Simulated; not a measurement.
# MnRhSb, r2SCANh: a self-consistent calculation at fixed positions

Program: an electronic-structure code (development build), plane waves with its own PAW datasets. The cell is a known structure type with other elements put in, at an estimated volume. It was generated, and needn't be a real material.

## Input

Lengths are in Å, energies in eV and positions fractional. Keys for the starting density, mixing and convergence are left out.

```yaml
crystal:
  lattice:
    - [0.0, 3.10165968, 3.10165968]
    - [3.10165968, 0.0, 3.10165968]
    - [3.10165968, 3.10165968, 0.0]
  atoms:
    - { symbol: Mn, position: [0.5, 0.5, 0.5], spin: 4.5 }
    - { symbol: Rh, position: [0.25, 0.25, 0.25], spin: 1.0 }
    - { symbol: Sb, position: [0.0, 0.0, 0.0] }
kpoints:
  mp_grid: { grid: [3, 3, 3], shift: [0, 0, 0] }
magnetization:
  spin_polarized: true
scf:
  occupations: { method: fermi_dirac }
hamiltonian:
  pseudopotentials: { kind: paw }
  xc: r2scanh
basis:
  ecutwfc: 500
```

## Result

The hybrid ran on the mesh above. Its free energy and density were then corrected to a 5×5×5 mesh, by adding the change that an r2SCAN run showed between the two meshes.

- Free energy: -16818.7047 eV per cell, -5606.2349 eV per atom (its zero depends on the PAW datasets)
- Valence electrons: 47
- k-points at the start of the run: 4
- Spin: collinear
- Total spin moment of the cell: about 4.1 μB

Electrons near each atom are the smooth valence density's integral over a sphere (radii in Å: Mn 1.40, Rh 1.40, Sb 1.40). The spheres may overlap, only waves up to 11 Å⁻¹ are summed, and the values aren't ionic charges. The spin moments are the program's own, from other spheres that don't overlap.

| Atom | Electrons | Spin moment, μB |
|---|---|---|
| Mn 1 | 14.02 | 4.29 |
| Rh 2 | 16.49 | 0.13 |
| Sb 3 | 13.19 | -0.06 |

Long-wave Fourier components of the smooth valence density, as its integral over the cell times exp(-iG·r), in electrons:

| h k l | d, Å | Re | Im |
|---|---|---|---|
| 0 0 1 | 3.582 | -1.23 | -12.3 |
| 0 1 0 | 3.582 | -1.23 | -12.3 |
| 1 0 0 | 3.582 | -1.23 | -12.3 |
| 1 1 1 | 3.582 | -1.23 | 12.3 |
| 0 1 1 | 3.102 | 8.53 | 0.00 |
| 1 0 1 | 3.102 | 8.53 | 0.00 |
| 1 1 0 | 3.102 | 8.53 | 0.00 |
| 0 1 -1 | 2.193 | 22.3 | 0.00 |
| 1 0 -1 | 2.193 | 22.3 | 0.00 |
| 1 1 2 | 2.193 | 22.3 | 0.00 |
| 1 -1 0 | 2.193 | 22.3 | 0.00 |
| 1 2 1 | 2.193 | 22.3 | 0.00 |
| 2 1 1 | 2.193 | 22.3 | 0.00 |
| 0 1 2 | 1.870 | -1.68 | 5.88 |

This state isn't known to be the ground state.
